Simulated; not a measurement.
# YbB2Co3, r2SCAN: a self-consistent calculation at fixed positions

Program: an electronic-structure code (development build), plane waves with its own PAW datasets. The cell is a known structure type with other elements put in, then strained and with its atoms displaced. It was generated, and needn't be a real material.

## Input

Lengths are in Å, energies in eV and positions fractional. Keys for the starting density, mixing and convergence are left out.

```yaml
crystal:
  lattice:
    - [2.449711, 4.422691, -0.07093]
    - [-2.562941, 4.488064, -0.000291]
    - [-0.042728, -0.024873, 3.015128]
  atoms:
    - { symbol: Yb, position: [0.999765, 0.996719, 0.031669] }
    - { symbol: B, position: [0.370545, 0.289369, 0.004436] }
    - { symbol: B, position: [0.685343, 0.63266, 0.010701] }
    - { symbol: Co, position: [0.555503, 0.495298, 0.517883] }
    - { symbol: Co, position: [0.476724, 0.002779, 0.58594] }
    - { symbol: Co, position: [0.029114, 0.526625, 0.496842] }
kpoints:
  mp_grid: { grid: [4, 4, 6], shift: [0.0, 0.0, 0.0] }
magnetization:
  spin_polarized: false
scf:
  occupations: { method: fermi_dirac, width: 0.1163 }
  lower_state_search: standard
hamiltonian:
  pseudopotentials: { kind: paw }
  xc: r2scan
basis:
  ecutwfc: 500
```

## Result

- Free energy: -29514.4303 eV per cell, -4919.0717 eV per atom (its zero depends on the PAW datasets)
- Energy extrapolated to zero smearing: -29514.2606 eV per cell
- Valence electrons: 81
- k-points at the start of the run: 52
- Spin: not polarised

Electrons near each atom are the smooth valence density's integral over a sphere (radii in Å: Yb 1.40, B 1.15, Co 1.39). The spheres may overlap, only waves up to 11 Å⁻¹ are summed, and the values aren't ionic charges.

| Atom | Electrons |
|---|---|
| Yb 1 | 22.21 |
| B 2 | 3.09 |
| B 3 | 3.15 |
| Co 4 | 17.38 |
| Co 5 | 17.40 |
| Co 6 | 17.21 |

Long-wave Fourier components of the smooth valence density, as its integral over the cell times exp(-iG·r), in electrons:

| h k l | d, Å | Re | Im |
|---|---|---|---|
| 1 1 0 | 4.454 | 3.29 | -1.19 |
| 0 1 0 | 4.416 | 3.28 | 1.67 |
| 1 0 0 | 4.319 | 3.51 | 0.64 |
| 0 0 1 | 3.014 | -17.2 | 4.36 |
| 1 2 0 | 2.584 | 4.14 | -2.25 |
| 2 1 0 | 2.526 | 8.72 | 16.2 |
| 1 1 -1 | 2.516 | 21.7 | 8.42 |
| 1 0 -1 | 2.510 | 21.9 | 9.96 |
| 0 1 1 | 2.509 | 26.4 | 0.70 |
| 1 -1 0 | 2.505 | 4.16 | -6.96 |
| 1 1 1 | 2.477 | 24.0 | -6.05 |
| 0 1 -1 | 2.470 | 25.6 | -3.30 |
| 1 0 1 | 2.434 | 22.3 | -10.1 |
| 2 2 0 | 2.227 | 38.8 | -9.93 |

This state isn't known to be the ground state.
